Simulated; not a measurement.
# SrFeO2, PBE: a self-consistent calculation at fixed positions

Program: an electronic-structure code (development build), plane waves with its own PAW datasets. The cell is a slab in vacuum. It was generated, and needn't be a real material.

## Input

Lengths are in Å, energies in eV and positions fractional. Keys for the starting density, mixing and convergence are left out.

```yaml
crystal:
  lattice:
    - [3.352406, 0.0, 0.0]
    - [0.161819, 5.352857, 0.0]
    - [0.0, 0.0, 15.305079]
  atoms:
    - { symbol: Sr, position: [0.469898, 0.907137, 0.134316] }
    - { symbol: Fe, position: [0.946852, 0.40493, 0.137395] }
    - { symbol: O, position: [0.000269, 0.624443, 0.04686] }
    - { symbol: O, position: [0.00144, 0.142018, 0.048779] }
kpoints:
  mp_grid: { grid: [5, 4, 1], shift: [0.0, 0.5, 0.0] }
magnetization:
  spin_polarized: false
scf:
  occupations: { method: gaussian, width: 0.2754 }
  lower_state_search: "off"
hamiltonian:
  pseudopotentials: { kind: paw }
  xc: pbe
basis:
  ecutwfc: 420
```

## Result

- Free energy: -9155.4151 eV per cell, -2288.8538 eV per atom (its zero depends on the PAW datasets)
- Energy extrapolated to zero smearing: -9155.2289 eV per cell
- Valence electrons: 38
- k-points at the start of the run: 10
- Spin: not polarised

Electrons near each atom are the smooth valence density's integral over a sphere (radii in Å: Sr 1.40, Fe 1.40, O 0.95). The spheres may overlap, only waves up to 11 Å⁻¹ are summed, and the values aren't ionic charges.

| Atom | Electrons |
|---|---|
| Sr 1 | 8.15 |
| Fe 2 | 15.72 |
| O 3 | 5.44 |
| O 4 | 5.45 |

Long-wave Fourier components of the smooth valence density, as its integral over the cell times exp(-iG·r), in electrons:

| h k l | d, Å | Re | Im |
|---|---|---|---|
| 0 0 1 | 15.305 | 28.1 | -22.5 |
| 0 0 2 | 7.652 | 6.40 | -29.8 |
| 0 1 0 | 5.353 | -6.10 | -4.39 |
| 0 0 3 | 5.102 | -11.0 | -20.1 |
| 0 1 1 | 5.053 | -7.17 | 1.61 |
| 0 1 -1 | 5.053 | -0.71 | -7.38 |
| 0 1 2 | 4.386 | -3.32 | 6.10 |
| 0 1 -2 | 4.386 | 4.95 | -5.13 |
| 0 0 4 | 3.826 | -14.5 | -4.03 |
| 0 1 3 | 3.693 | 2.35 | 6.02 |
| 0 1 -3 | 3.693 | 6.79 | 0.49 |
| 1 0 0 | 3.351 | 15.5 | 2.82 |
| 1 0 1 | 3.273 | 14.9 | -5.60 |
| 1 0 -1 | 3.273 | 10.6 | 9.24 |

This state isn't known to be the ground state.
